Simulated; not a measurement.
# O2HgCs2, PBE: a self-consistent calculation at fixed positions

Program: an electronic-structure code (development build), plane waves with its own PAW datasets. The cell is strained, with displaced atoms. It was generated, and needn't be a real material.

## Input

Lengths are in Å, energies in eV and positions fractional. Keys for the starting density, mixing and convergence are left out.

```yaml
crystal:
  lattice:
    - [-0.020405, 4.196771, -0.006281]
    - [4.163146, -0.020405, 0.109851]
    - [1.888159, 2.098659, -6.933789]
  atoms:
    - { symbol: O, position: [0.167661, 0.152775, 0.716349] }
    - { symbol: O, position: [0.863822, 0.84687, 0.283899] }
    - { symbol: Hg, position: [0.987151, 0.999106, 0.002585] }
    - { symbol: Cs, position: [0.343613, 0.309927, 0.315676] }
    - { symbol: Cs, position: [0.661159, 0.659522, 0.694403] }
kpoints:
  mp_grid: { grid: [5, 5, 3], shift: [0.5, 0.5, 0.0] }
magnetization:
  spin_polarized: false
scf:
  occupations: { method: cold, width: 0.0273 }
  lower_state_search: "off"
hamiltonian:
  pseudopotentials: { kind: paw }
  xc: pbe
basis:
  ecutwfc: 420
```

## Result

- Free energy: -26289.5301 eV per cell, -5257.9060 eV per atom (its zero depends on the PAW datasets)
- Energy extrapolated to zero smearing: -26289.5301 eV per cell
- Valence electrons: 50
- k-points at the start of the run: 38
- Spin: not polarised

Electrons near each atom are the smooth valence density's integral over a sphere (radii in Å: O 0.95, Hg 1.40, Cs 1.40). The spheres may overlap, only waves up to 11 Å⁻¹ are summed, and the values aren't ionic charges.

| Atom | Electrons |
|---|---|
| O 1 | 5.58 |
| O 2 | 5.60 |
| Hg 3 | 18.87 |
| Cs 4 | 6.74 |
| Cs 5 | 6.74 |

Long-wave Fourier components of the smooth valence density, as the integral over the cell of the density times exp(-iG·r), in electrons:

| h k l | d, Å | Re | Im |
|---|---|---|---|
| 0 0 1 | 6.978 | 10.2 | -0.12 |
| 0 1 0 | 4.044 | 16.8 | -0.33 |
| 1 0 1 | 4.022 | 16.7 | 0.54 |
| 1 0 0 | 4.016 | 16.0 | 0.70 |
| 0 1 1 | 3.929 | 16.0 | -0.54 |
| 0 0 2 | 3.489 | -1.08 | -0.07 |
| 0 1 -1 | 3.185 | 11.0 | 1.11 |
| 1 0 2 | 3.120 | 11.1 | 0.94 |
| 1 0 -1 | 3.112 | 10.6 | 2.18 |
| 0 1 2 | 3.023 | 10.4 | -0.15 |
| 1 -1 0 | 2.968 | 27.0 | -0.60 |
| 1 1 1 | 2.940 | 26.7 | 0.28 |
| 1 -1 1 | 2.771 | 7.44 | 1.20 |
| 1 1 0 | 2.744 | 6.16 | 1.07 |

This state isn't known to be the ground state.
